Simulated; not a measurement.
# YbO6RuBa2, r2SCAN: a self-consistent calculation at fixed positions

Program: an electronic-structure code (development build), plane waves with its own PAW datasets. The cell is a known structure type with other elements put in, then strained and with its atoms displaced. It was generated, and needn't be a real material.

## Input

Lengths are in Å, energies in eV and positions fractional. Keys for the starting density, mixing and convergence are left out.

```yaml
crystal:
  lattice:
    - [-0.011085, 3.96392, 3.952283]
    - [3.956865, -0.018583, 3.959781]
    - [3.953117, 3.96767, -0.014836]
  atoms:
    - { symbol: Yb, position: [0.005982, 0.987433, 0.99391] }
    - { symbol: O, position: [0.733331, 0.303082, 0.228834] }
    - { symbol: O, position: [0.247171, 0.717357, 0.297224] }
    - { symbol: O, position: [0.282091, 0.756359, 0.726606] }
    - { symbol: O, position: [0.769186, 0.245977, 0.752681] }
    - { symbol: O, position: [0.283961, 0.259202, 0.737071] }
    - { symbol: O, position: [0.743115, 0.758339, 0.247473] }
    - { symbol: Ru, position: [0.484013, 0.523472, 0.512719] }
    - { symbol: Ba, position: [0.27018, 0.237532, 0.242005] }
    - { symbol: Ba, position: [0.747892, 0.735191, 0.731618] }
kpoints:
  mp_grid: { grid: [4, 4, 4], shift: [0.0, 0.5, 0.5] }
magnetization:
  spin_polarized: false
scf:
  occupations: { method: gaussian, width: 0.0541 }
  lower_state_search: standard
hamiltonian:
  pseudopotentials: { kind: paw }
  xc: r2scan
basis:
  ecutwfc: 500
```

## Result

- Free energy: -35043.9688 eV per cell, -3504.3969 eV per atom (its zero depends on the PAW datasets)
- Energy extrapolated to zero smearing: -35043.9603 eV per cell
- Valence electrons: 96
- k-points at the start of the run: 32
- Spin: not polarised

Electrons near each atom are the smooth valence density's integral over a sphere (radii in Å: Yb 1.40, O 0.95, Ru 1.40, Ba 1.40). The spheres may overlap, only waves up to 11 Å⁻¹ are summed, and the values aren't ionic charges.

| Atom | Electrons |
|---|---|
| Yb 1 | 23.14 |
| O 2 | 5.74 |
| O 3 | 5.84 |
| O 4 | 5.93 |
| O 5 | 5.82 |
| O 6 | 5.80 |
| O 7 | 5.84 |
| Ru 8 | 16.58 |
| Ba 9 | 7.47 |
| Ba 10 | 7.50 |

Long-wave Fourier components of the smooth valence density, as the integral over the cell of the density times exp(-iG·r), in electrons:

| h k l | d, Å | Re | Im |
|---|---|---|---|
| 0 1 0 | 4.591 | 4.93 | 3.46 |
| 0 0 1 | 4.586 | 5.22 | 1.88 |
| 1 0 0 | 4.580 | 4.43 | -1.61 |
| 1 1 1 | 4.563 | 7.98 | 3.31 |
| 1 0 1 | 3.975 | 30.3 | 2.67 |
| 1 1 0 | 3.963 | 30.0 | -0.40 |
| 0 1 1 | 3.961 | 30.1 | -2.15 |
| 0 1 -1 | 2.815 | 22.0 | -4.08 |
| 1 -1 0 | 2.811 | 22.0 | -0.48 |
| 1 0 -1 | 2.804 | 21.8 | 3.21 |
| 1 1 2 | 2.800 | 21.7 | 2.53 |
| 1 2 1 | 2.799 | 21.7 | 5.09 |
| 2 1 1 | 2.799 | 22.0 | 2.23 |
| 1 -1 1 | 2.401 | 5.98 | -3.36 |

This state isn't known to be the ground state.
